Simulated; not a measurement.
# Cs5AsS3, PBE: a self-consistent calculation at fixed positions

Program: an electronic-structure code (development build), plane waves with its own PAW datasets. The system is an isolated atom, molecule or cluster in a periodic box.

## Input

Lengths are in Å, energies in eV and positions fractional. Keys for the starting density, mixing and convergence are left out.

```yaml
crystal:
  lattice:
    - [15.442308, 0.0, 0.0]
    - [0.0, 16.414846, 0.0]
    - [0.0, 0.0, 17.084189]
  atoms:
    - { symbol: Cs, position: [0.49640163, 0.524903856, 0.432142405], spin: 0.2222 }
    - { symbol: Cs, position: [0.700300378, 0.586869384, 0.568256413], spin: 0.2222 }
    - { symbol: Cs, position: [0.299699622, 0.483063575, 0.581243601], spin: 0.2222 }
    - { symbol: Cs, position: [0.435702722, 0.714249757, 0.296337511], spin: 0.2222 }
    - { symbol: As, position: [0.535351228, 0.35884543, 0.32296107], spin: 0.2222 }
    - { symbol: S, position: [0.340989254, 0.644178524, 0.4879152], spin: 0.2222 }
    - { symbol: S, position: [0.692889031, 0.507291904, 0.387580278], spin: 0.2222 }
    - { symbol: Cs, position: [0.358538517, 0.285750243, 0.726095887], spin: 0.2222 }
    - { symbol: S, position: [0.393857997, 0.520853614, 0.273904113], spin: 0.2222 }
kpoints:
  mp_grid: { grid: [1, 1, 1], shift: [0.0, 0.0, 0.0] }
magnetization:
  spin_polarized: true
scf:
  occupations: { method: fermi_dirac, width: 0.0649 }
hamiltonian:
  pseudopotentials: { kind: paw }
  xc: pbe
basis:
  ecutwfc: 420
```

## Result

- Free energy: -35913.1259 eV per cell, -3990.3473 eV per atom (its zero depends on the PAW datasets)
- Energy extrapolated to zero smearing: -35913.0639 eV per cell
- Valence electrons: 78
- k-points at the start of the run: 1
- Spin: collinear
- Total spin moment of the cell: about 1.9 μB

Electrons near each atom are the smooth valence density's integral over a sphere (radii in Å: Cs 1.40, As 1.40, S 1.32). The spheres may overlap, only waves up to 11 Å⁻¹ are summed, and the values aren't ionic charges. The spin moments are the program's own, from other spheres that don't overlap.

| Atom | Electrons | Spin moment, μB |
|---|---|---|
| Cs 1 | 6.72 | 0.00 |
| Cs 2 | 6.67 | 0.01 |
| Cs 3 | 6.68 | 0.01 |
| Cs 4 | 6.67 | 0.00 |
| As 5 | 13.48 | 1.71 |
| S 6 | 5.08 | -0.25 |
| S 7 | 5.03 | -0.32 |
| Cs 8 | 6.65 | 0.10 |
| S 9 | 5.01 | -0.45 |

Long-wave Fourier components of the smooth valence density, as its integral over the cell times exp(-iG·r), in electrons:

| h k l | d, Å | Re | Im |
|---|---|---|---|
| 0 0 1 | 17.084 | -44.9 | -19.9 |
| 0 1 0 | 16.415 | -53.3 | -0.80 |
| 1 0 0 | 15.442 | -51.2 | -10.0 |
| 0 1 1 | 11.837 | 40.1 | 9.73 |
| 0 1 -1 | 11.837 | 29.2 | -20.6 |
| 1 0 1 | 11.456 | 32.8 | 23.9 |
| 1 0 -1 | 11.456 | 20.4 | -20.4 |
| 1 1 0 | 11.248 | 32.5 | 5.78 |
| 1 -1 0 | 11.248 | 33.9 | -0.65 |
| 1 1 1 | 9.394 | -26.2 | -27.2 |
| 1 1 -1 | 9.394 | -15.1 | 30.2 |
| 1 -1 1 | 9.394 | -19.5 | -3.25 |
| 1 -1 -1 | 9.394 | -17.8 | 1.42 |
| 0 0 2 | 8.542 | -6.91 | 15.2 |

This state isn't known to be the ground state.
